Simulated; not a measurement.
# Au2O2Ni, LDA with spin-orbit coupling: a self-consistent calculation at fixed positions

Program: an electronic-structure code (development build), plane waves with its own PAW datasets. The cell is a known structure type with other elements put in, then strained and with its atoms displaced. It was generated, and needn't be a real material.

## Input

Lengths are in Å, energies in eV and positions fractional. Keys for the starting density, mixing and convergence are left out.

```yaml
crystal:
  lattice:
    - [2.829017, 0.039402, 0.031613]
    - [-1.380385, 2.452009, -0.065025]
    - [-1.316039, 0.647625, 7.790691]
  atoms:
    - { symbol: Au, position: [0.208357, 0.781989, 0.643104] }
    - { symbol: Au, position: [0.780724, 0.206606, 0.355493] }
    - { symbol: O, position: [0.373388, 0.622147, 0.12483] }
    - { symbol: O, position: [0.625601, 0.376264, 0.872528] }
    - { symbol: Ni, position: [0.007632, 0.000133, 0.000175], spin: 2, spin_axis: [-0.16601, 0.08169, 0.98273] }
kpoints:
  mp_grid: { grid: [7, 7, 3], shift: [0.5, 0.5, 0.5] }
magnetization:
  noncollinear: true
  spin_orbit: true
scf:
  occupations: { method: fermi_dirac, width: 0.0195 }
hamiltonian:
  pseudopotentials: { kind: paw_fr }
  xc: lda
basis:
  ecutwfc: 420
```

## Result

- Free energy: -32682.1989 eV per cell, -6536.4398 eV per atom (its zero depends on the PAW datasets)
- Energy extrapolated to zero smearing: -32682.1969 eV per cell
- Valence electrons: 68
- k-points at the start of the run: 147
- Spin: spinor wavefunctions
- Total spin moment of the cell: about (0.1, 0.3, 0.0) μB

Electrons near each atom are the smooth valence density's integral over a sphere (radii in Å: Au 1.40, O 0.95, Ni 1.38). The spheres may overlap, only waves up to 11 Å⁻¹ are summed, and the values aren't ionic charges. The spin moments are the program's own, under a smooth weight round each atom that overlaps its neighbours', so an atom can show some of a neighbour's spin and they needn't add up to the total.

| Atom | Electrons | Spin moment (x, y, z), μB |
|---|---|---|
| Au 1 | 17.93 | 0.01, 0.01, 0.00 |
| Au 2 | 17.93 | 0.01, 0.01, 0.00 |
| O 3 | 5.65 | 0.02, 0.06, 0.00 |
| O 4 | 5.64 | 0.02, 0.06, 0.00 |
| Ni 5 | 18.87 | 0.08, 0.22, 0.02 |

Long-wave Fourier components of the smooth valence density, as its integral over the cell times exp(-iG·r), in electrons:

| h k l | d, Å | Re | Im |
|---|---|---|---|
| 0 0 1 | 7.817 | 3.40 | -0.05 |
| 0 0 2 | 3.908 | 8.33 | -0.09 |
| 0 0 3 | 2.606 | 25.2 | 0.06 |
| 1 0 0 | 2.471 | 11.2 | -0.45 |
| 0 1 0 | 2.466 | 11.2 | 0.12 |
| 1 0 -1 | 2.431 | -4.78 | -1.07 |
| 1 -1 -1 | 2.402 | 10.5 | -0.52 |
| 0 1 1 | 2.397 | -4.80 | -0.69 |
| 1 -1 0 | 2.393 | -4.46 | -0.53 |
| 0 1 -1 | 2.309 | 15.4 | 0.36 |
| 1 0 1 | 2.288 | 15.3 | -0.23 |
| 1 -1 -2 | 2.210 | 15.2 | -0.49 |
| 1 0 -2 | 2.196 | 30.6 | -0.20 |
| 1 -1 1 | 2.189 | 30.7 | -0.47 |

This state isn't known to be the ground state.
